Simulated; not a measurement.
# Ge4S4, PBE: a self-consistent calculation at fixed positions

Program: an electronic-structure code (development build), plane waves with its own PAW datasets. The cell is strained, with displaced atoms. It was generated, and needn't be a real material.

## Input

Lengths are in Å, energies in eV and positions fractional. Keys for the starting density, mixing and convergence are left out.

```yaml
crystal:
  lattice:
    - [10.188816, -0.014188, 0.010552]
    - [-0.004956, 3.608698, 0.052174]
    - [0.004345, 0.06149, 4.230041]
  atoms:
    - { symbol: Ge, position: [0.391437, 0.328969, 0.233668] }
    - { symbol: Ge, position: [0.116131, 0.666234, 0.665305] }
    - { symbol: Ge, position: [0.873886, 0.290058, 0.308476] }
    - { symbol: Ge, position: [0.643347, 0.715161, 0.821199] }
    - { symbol: S, position: [0.115192, 0.200583, 0.049321] }
    - { symbol: S, position: [0.363776, 0.691904, 0.583726] }
    - { symbol: S, position: [0.631681, 0.253915, 0.423113] }
    - { symbol: S, position: [0.846184, 0.595177, 0.918649] }
kpoints:
  mp_grid: { grid: [2, 5, 4], shift: [0.5, 0.5, 0.5] }
magnetization:
  spin_polarized: false
scf:
  occupations: { method: fermi_dirac }
  lower_state_search: "off"
hamiltonian:
  pseudopotentials: { kind: paw }
  xc: pbe
basis:
  ecutwfc: 420
```

## Result

- Free energy: -20787.2428 eV per cell, -2598.4053 eV per atom (its zero depends on the PAW datasets)
- Energy extrapolated to zero smearing: -20787.2361 eV per cell
- Valence electrons: 80
- k-points at the start of the run: 20
- Spin: not polarised

Electrons near each atom are the smooth valence density's integral over a sphere (radii in Å: Ge 1.40, S 1.32). The spheres may overlap, only waves up to 11 Å⁻¹ are summed, and the values aren't ionic charges.

| Atom | Electrons |
|---|---|
| Ge 1 | 13.01 |
| Ge 2 | 12.74 |
| Ge 3 | 13.15 |
| Ge 4 | 12.99 |
| S 5 | 5.34 |
| S 6 | 5.56 |
| S 7 | 5.39 |
| S 8 | 5.80 |

Long-wave Fourier components of the smooth valence density, as its integral over the cell times exp(-iG·r), in electrons:

| h k l | d, Å | Re | Im |
|---|---|---|---|
| 1 0 0 | 10.189 | 0.58 | 3.42 |
| 2 0 0 | 5.094 | -1.06 | -0.14 |
| 0 0 1 | 4.229 | -3.36 | -1.00 |
| 1 0 1 | 3.909 | -2.66 | 6.47 |
| 1 0 -1 | 3.903 | -1.41 | 1.92 |
| 0 1 0 | 3.607 | -18.2 | -1.68 |
| 1 -1 0 | 3.404 | -0.94 | 1.59 |
| 1 1 0 | 3.398 | 0.14 | 0.27 |
| 3 0 0 | 3.396 | 0.96 | -7.61 |
| 2 0 1 | 3.257 | 30.1 | -5.75 |
| 2 0 -1 | 3.250 | -32.6 | 1.60 |
| 2 -1 0 | 2.948 | -26.0 | 0.07 |
| 2 1 0 | 2.940 | 26.1 | -7.30 |
| 0 1 1 | 2.785 | -33.1 | 0.56 |

This state isn't known to be the ground state.
